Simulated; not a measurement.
# Cd2Ge2Li4S8, PBE: a self-consistent calculation at fixed positions

Program: an electronic-structure code (development build), plane waves with its own PAW datasets. The cell matches entry 4302973 of the Crystallography Open Database, at 0.971 times its volume per atom.

## Input

Lengths are in Å, energies in eV and positions fractional. Keys for the starting density, mixing and convergence are left out.

```yaml
crystal:
  lattice:
    - [7.660955, 0.0, 0.0]
    - [0.0, 6.782124, 0.0]
    - [0.0, 0.0, 6.305876]
  atoms:
    - { symbol: Cd, position: [0.0, 0.85255, 0.37172] }
    - { symbol: Cd, position: [0.5, 0.14745, 0.87172] }
    - { symbol: Ge, position: [0.5, 0.82613, 0.37507] }
    - { symbol: Ge, position: [0.0, 0.17387, 0.87507] }
    - { symbol: Li, position: [0.7546, 0.6689, 0.877] }
    - { symbol: Li, position: [0.7454, 0.3311, 0.377] }
    - { symbol: Li, position: [0.2454, 0.6689, 0.877] }
    - { symbol: Li, position: [0.2546, 0.3311, 0.377] }
    - { symbol: S, position: [0.0, 0.86589, 0.77174] }
    - { symbol: S, position: [0.5, 0.13411, 0.27174] }
    - { symbol: S, position: [0.72929, 0.66872, 0.25376] }
    - { symbol: S, position: [0.77071, 0.33128, 0.75376] }
    - { symbol: S, position: [0.27071, 0.66872, 0.25376] }
    - { symbol: S, position: [0.22929, 0.33128, 0.75376] }
    - { symbol: S, position: [0.5, 0.80719, 0.72108] }
    - { symbol: S, position: [0.0, 0.19281, 0.22108] }
kpoints:
  mp_grid: { grid: [3, 3, 3], shift: [0.0, 0.0, 0.0] }
magnetization:
  spin_polarized: false
scf:
  occupations: { method: fermi_dirac }
  lower_state_search: "off"
hamiltonian:
  pseudopotentials: { kind: paw }
  xc: pbe
basis:
  ecutwfc: 420
```

## Result

- Free energy: -33147.7366 eV per cell, -2071.7335 eV per atom (its zero depends on the PAW datasets)
- Energy extrapolated to zero smearing: -33147.7366 eV per cell
- Valence electrons: 128
- k-points at the start of the run: 8
- Spin: not polarised

Electrons near each atom are the smooth valence density's integral over a sphere (radii in Å: Cd 1.40, Ge 1.40, Li 1.40, S 1.32). The spheres may overlap, only waves up to 11 Å⁻¹ are summed, and the values aren't ionic charges.

| Atom | Electrons |
|---|---|
| Cd 1 | 18.79 |
| Cd 2 | 18.79 |
| Ge 3 | 13.50 |
| Ge 4 | 13.50 |
| Li 5 | 2.95 |
| Li 6 | 2.95 |
| Li 7 | 2.95 |
| Li 8 | 2.95 |
| S 9 | 5.45 |
| S 10 | 5.45 |
| S 11 | 5.44 |
| S 12 | 5.44 |
| S 13 | 5.44 |
| S 14 | 5.44 |
| S 15 | 5.47 |
| S 16 | 5.47 |

Long-wave Fourier components of the smooth valence density, as its integral over the cell times exp(-iG·r), in electrons:

| h k l | d, Å | Re | Im |
|---|---|---|---|
| 0 1 0 | 6.782 | 28.9 | 0.00 |
| 1 1 0 | 5.078 | 0.00 | 2.60 |
| 1 -1 0 | 5.078 | 0.00 | -2.60 |
| 1 0 1 | 4.869 | -3.66 | -5.16 |
| 1 0 -1 | 4.869 | -3.66 | 5.16 |
| 0 1 1 | 4.618 | 28.6 | -28.0 |
| 0 1 -1 | 4.618 | -28.6 | -28.0 |
| 1 1 1 | 3.955 | -4.76 | -5.12 |
| 1 1 -1 | 3.955 | -4.76 | 5.12 |
| 1 -1 1 | 3.955 | -4.76 | -5.12 |
| 1 -1 -1 | 3.955 | -4.76 | 5.12 |
| 2 0 0 | 3.830 | 43.9 | 0.00 |
| 0 2 0 | 3.391 | -36.2 | 0.00 |
| 2 1 0 | 3.335 | 42.7 | 0.00 |

This state isn't known to be the ground state.
